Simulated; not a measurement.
# Te6Rb2Hf2Ag2, PBE with spin-orbit coupling: a self-consistent calculation at fixed positions

Program: an electronic-structure code (development build), plane waves with its own PAW datasets. The cell is strained, with displaced atoms. It was generated, and needn't be a real material.

## Input

Lengths are in Å, energies in eV and positions fractional. Keys for the starting density, mixing and convergence are left out.

```yaml
crystal:
  lattice:
    - [9.182131, -0.098851, -0.09258]
    - [-0.046329, 4.127993, 0.090828]
    - [-4.166387, 0.261619, 10.271762]
  atoms:
    - { symbol: Te, position: [0.100664, 0.750585, 0.869685] }
    - { symbol: Te, position: [0.905833, 0.246914, 0.135191] }
    - { symbol: Rb, position: [0.745492, 0.252161, 0.712668] }
    - { symbol: Rb, position: [0.251286, 0.74077, 0.283869] }
    - { symbol: Te, position: [0.448367, 0.249961, 0.125426] }
    - { symbol: Te, position: [0.540939, 0.734062, 0.870651] }
    - { symbol: Hf, position: [0.695964, 0.74668, 0.161832] }
    - { symbol: Hf, position: [0.300435, 0.246103, 0.833788] }
    - { symbol: Te, position: [0.732399, 0.750502, 0.435851] }
    - { symbol: Te, position: [0.261258, 0.257971, 0.568797] }
    - { symbol: Ag, position: [0.070195, 0.755763, 0.598921] }
    - { symbol: Ag, position: [0.921439, 0.251127, 0.402911] }
kpoints:
  mp_grid: { grid: [2, 5, 2], shift: [0.5, 0.0, 0.0] }
magnetization:
  noncollinear: true
  spin_orbit: true
scf:
  occupations: { method: methfessel_paxton, width: 0.0322 }
hamiltonian:
  pseudopotentials: { kind: paw_fr }
  xc: pbe
basis:
  ecutwfc: 420
```

## Result

- Free energy: -95106.5136 eV per cell, -7925.5428 eV per atom (its zero depends on the PAW datasets)
- Energy extrapolated to zero smearing: -95106.5137 eV per cell
- Valence electrons: 204
- k-points at the start of the run: 10
- Spin: spinor wavefunctions, with every site's spin moment under 0.01 μB

Electrons near each atom are the smooth valence density's integral over a sphere (radii in Å: Te 1.40, Rb 1.40, Hf 1.40, Ag 1.40). The spheres may overlap, only waves up to 11 Å⁻¹ are summed, and the values aren't ionic charges.

| Atom | Electrons |
|---|---|
| Te 1 | 14.20 |
| Te 2 | 14.19 |
| Rb 3 | 7.46 |
| Rb 4 | 7.46 |
| Te 5 | 14.21 |
| Te 6 | 14.23 |
| Hf 7 | 23.75 |
| Hf 8 | 23.82 |
| Te 9 | 14.18 |
| Te 10 | 14.20 |
| Ag 11 | 18.07 |
| Ag 12 | 18.06 |

Long-wave Fourier components of the smooth valence density, as its integral over the cell times exp(-iG·r), in electrons:

| h k l | d, Å | Re | Im |
|---|---|---|---|
| 0 0 1 | 10.222 | 5.93 | 0.84 |
| 1 0 0 | 8.474 | 9.18 | -0.85 |
| 1 0 -1 | 8.273 | -86.9 | -1.68 |
| 1 0 1 | 5.557 | 16.1 | -1.82 |
| 1 0 -2 | 5.389 | -3.16 | 2.26 |
| 0 0 2 | 5.111 | -7.52 | -1.39 |
| 2 0 -1 | 4.588 | -5.30 | 0.23 |
| 2 0 0 | 4.237 | -21.6 | 0.06 |
| 2 0 -2 | 4.136 | 21.1 | 0.02 |
| 0 1 0 | 4.124 | -1.35 | -0.08 |
| 0 1 1 | 3.883 | 3.36 | 0.72 |
| 1 0 2 | 3.780 | 27.2 | 0.89 |
| 0 1 -1 | 3.769 | -4.02 | 0.39 |
| 1 -1 -1 | 3.749 | -17.4 | -2.11 |

This state isn't known to be the ground state.
